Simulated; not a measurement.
# Li4Ge2Zr, PBE: a self-consistent calculation at fixed positions

Program: an electronic-structure code (development build), plane waves with its own PAW datasets. The cell is strained, with displaced atoms. It was generated, and needn't be a real material.

## Input

Lengths are in Å, energies in eV and positions fractional. Keys for the starting density, mixing and convergence are left out.

```yaml
crystal:
  lattice:
    - [4.648575, -0.003599, 0.023483]
    - [-2.327404, 4.081728, -0.021254]
    - [-2.295181, 1.347675, 6.030118]
  atoms:
    - { symbol: Li, position: [0.765686, 0.2172, 0.370537] }
    - { symbol: Li, position: [0.20462, 0.751085, 0.645642] }
    - { symbol: Li, position: [0.943496, 0.11874, 0.786189] }
    - { symbol: Li, position: [0.072657, 0.928226, 0.210415] }
    - { symbol: Ge, position: [0.625248, 0.396381, 0.864174] }
    - { symbol: Ge, position: [0.347706, 0.636456, 0.098915] }
    - { symbol: Zr, position: [0.471765, 0.499483, 0.482801] }
kpoints:
  mp_grid: { grid: [5, 5, 3], shift: [0.5, 0.5, 0.5] }
magnetization:
  spin_polarized: false
scf:
  occupations: { method: fermi_dirac }
  lower_state_search: "off"
hamiltonian:
  pseudopotentials: { kind: paw }
  xc: pbe
basis:
  ecutwfc: 420
```

## Result

- Free energy: -13590.7593 eV per cell, -1941.5370 eV per atom (its zero depends on the PAW datasets)
- Energy extrapolated to zero smearing: -13590.6894 eV per cell
- Valence electrons: 52
- k-points at the start of the run: 38
- Spin: not polarised

Electrons near each atom are the smooth valence density's integral over a sphere (radii in Å: Li 1.40, Ge 1.40, Zr 1.40). The spheres may overlap, only waves up to 11 Å⁻¹ are summed, and the values aren't ionic charges.

| Atom | Electrons |
|---|---|
| Li 1 | 2.86 |
| Li 2 | 2.89 |
| Li 3 | 2.79 |
| Li 4 | 2.76 |
| Ge 5 | 13.04 |
| Ge 6 | 13.05 |
| Zr 7 | 10.39 |

Long-wave Fourier components of the smooth valence density, as its integral over the cell times exp(-iG·r), in electrons:

| h k l | d, Å | Re | Im |
|---|---|---|---|
| 0 0 1 | 6.045 | 6.42 | 1.27 |
| 0 1 0 | 3.984 | -20.0 | 1.20 |
| 1 0 0 | 3.945 | -17.1 | -2.74 |
| 1 -1 -1 | 3.936 | -17.7 | -1.20 |
| 0 1 1 | 3.714 | 5.26 | 0.19 |
| 1 -1 0 | 3.707 | 4.25 | 1.31 |
| 1 0 -1 | 3.679 | 7.02 | -0.21 |
| 0 1 -1 | 3.040 | -11.9 | 4.21 |
| 1 0 1 | 3.024 | -11.6 | -2.05 |
| 0 0 2 | 3.022 | 3.35 | 1.60 |
| 1 -1 -2 | 3.001 | -12.3 | 0.71 |
| 1 -1 1 | 2.714 | 6.52 | 1.58 |
| 0 1 2 | 2.704 | 7.69 | 0.54 |
| 1 0 -2 | 2.689 | 8.38 | -0.85 |

This state isn't known to be the ground state.
